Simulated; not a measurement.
# Ir2Ag4, PBEsol: a self-consistent calculation at fixed positions

Program: an electronic-structure code (development build), plane waves with its own PAW datasets. The cell is a known structure type with other elements put in, at an estimated volume. It was generated, and needn't be a real material.

## Input

Lengths are in Å, energies in eV and positions fractional. Keys for the starting density, mixing and convergence are left out.

```yaml
crystal:
  lattice:
    - [4.9031234, 0.0, 0.0]
    - [0.0, 4.9031234, 0.0]
    - [0.0, 0.0, 4.9031234]
  atoms:
    - { symbol: Ir, position: [0.0, 0.0, 0.0] }
    - { symbol: Ir, position: [0.5, 0.5, 0.5] }
    - { symbol: Ag, position: [0.25, 0.25, 0.25] }
    - { symbol: Ag, position: [0.75, 0.75, 0.25] }
    - { symbol: Ag, position: [0.25, 0.75, 0.75] }
    - { symbol: Ag, position: [0.75, 0.25, 0.75] }
kpoints:
  mp_grid: { grid: [4, 4, 4], shift: [0.5, 0.5, 0.5] }
magnetization:
  spin_polarized: false
scf:
  occupations: { method: fermi_dirac }
  lower_state_search: "off"
hamiltonian:
  pseudopotentials: { kind: paw }
  xc: pbesol
basis:
  ecutwfc: 420
```

## Result

- Free energy: -53665.6475 eV per cell, -8944.2746 eV per atom (its zero depends on the PAW datasets)
- Energy extrapolated to zero smearing: -53665.5441 eV per cell
- Valence electrons: 110
- k-points at the start of the run: 4
- Spin: not polarised

Electrons near each atom are the smooth valence density's integral over a sphere (radii in Å: Ir 1.40, Ag 1.40). The spheres may overlap, only waves up to 11 Å⁻¹ are summed, and the values aren't ionic charges.

| Atom | Electrons |
|---|---|
| Ir 1 | 17.40 |
| Ir 2 | 17.40 |
| Ag 3 | 19.01 |
| Ag 4 | 19.01 |
| Ag 5 | 19.01 |
| Ag 6 | 19.01 |

Long-wave Fourier components of the smooth valence density, as its integral over the cell times exp(-iG·r), in electrons:

| h k l | d, Å | Re | Im |
|---|---|---|---|
| 0 1 1 | 3.467 | 22.5 | 0.00 |
| 0 1 -1 | 3.467 | 22.5 | 0.00 |
| 1 0 1 | 3.467 | 22.5 | 0.00 |
| 1 0 -1 | 3.467 | 22.5 | 0.00 |
| 1 1 0 | 3.467 | 22.5 | 0.00 |
| 1 -1 0 | 3.467 | 22.5 | 0.00 |
| 1 1 1 | 2.831 | 0.00 | 48.1 |
| 1 1 -1 | 2.831 | 0.00 | -48.1 |
| 1 -1 1 | 2.831 | 0.00 | -48.1 |
| 1 -1 -1 | 2.831 | 0.00 | 48.1 |
| 0 0 2 | 2.452 | -26.3 | 0.00 |
| 0 2 0 | 2.452 | -26.3 | 0.00 |
| 2 0 0 | 2.452 | -26.3 | 0.00 |
| 1 1 2 | 2.002 | 11.6 | 0.00 |

This state isn't known to be the ground state.
